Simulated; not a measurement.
# KI, PBE: a self-consistent calculation at fixed positions

Program: an electronic-structure code (development build), plane waves with its own PAW datasets. The cell matches entry 9008654 of the Crystallography Open Database, at 0.972 times its volume per atom.

## Input

Lengths are in Å, energies in eV and positions fractional. Keys for the starting density, mixing and convergence are left out.

```yaml
crystal:
  lattice:
    - [0.0, 3.49944, 3.49944]
    - [3.49944, 0.0, 3.49944]
    - [3.49944, 3.49944, 0.0]
  atoms:
    - { symbol: K, position: [0.0, 0.0, 0.0], spin: 0.5 }
    - { symbol: I, position: [0.5, 0.5, 0.5], spin: 0.5 }
kpoints:
  mp_grid: { grid: [5, 5, 5], shift: [0.0, 0.0, 0.0] }
magnetization:
  spin_polarized: true
scf:
  occupations: { method: fermi_dirac, width: 0.0331 }
hamiltonian:
  pseudopotentials: { kind: paw }
  xc: pbe
basis:
  ecutwfc: 420
total_charge: -1.0
```

## Result

- Free energy: -9046.3340 eV per cell, -4523.1670 eV per atom (its zero depends on the PAW datasets)
- Energy extrapolated to zero smearing: -9046.3310 eV per cell
- Valence electrons: 27
- k-points at the start of the run: 10
- Spin: collinear, with every site's spin moment under 0.01 μB

Electrons near each atom are the smooth valence density's integral over a sphere (radii in Å: K 1.40, I 1.40). The spheres may overlap, only waves up to 11 Å⁻¹ are summed, and the values aren't ionic charges.

| Atom | Electrons |
|---|---|
| K 1 | 7.93 |
| I 2 | 15.22 |

Long-wave Fourier components of the smooth valence density, as its integral over the cell times exp(-iG·r), in electrons:

| h k l | d, Å | Re | Im |
|---|---|---|---|
| 0 0 1 | 4.041 | -6.30 | 0.00 |
| 0 1 0 | 4.041 | -6.30 | 0.00 |
| 1 0 0 | 4.041 | -6.30 | 0.00 |
| 1 1 1 | 4.041 | -6.30 | 0.00 |
| 0 1 1 | 3.499 | 17.0 | 0.00 |
| 1 0 1 | 3.499 | 17.0 | 0.00 |
| 1 1 0 | 3.499 | 17.0 | 0.00 |
| 1 2 1 | 2.474 | 12.5 | 0.00 |
| 2 1 1 | 2.474 | 12.5 | 0.00 |
| 0 1 -1 | 2.474 | 12.5 | 0.00 |
| 1 0 -1 | 2.474 | 12.5 | 0.00 |
| 1 1 2 | 2.474 | 12.5 | 0.00 |
| 1 -1 0 | 2.474 | 12.5 | 0.00 |
| 0 1 2 | 2.110 | -3.65 | 0.00 |

This state isn't known to be the ground state.
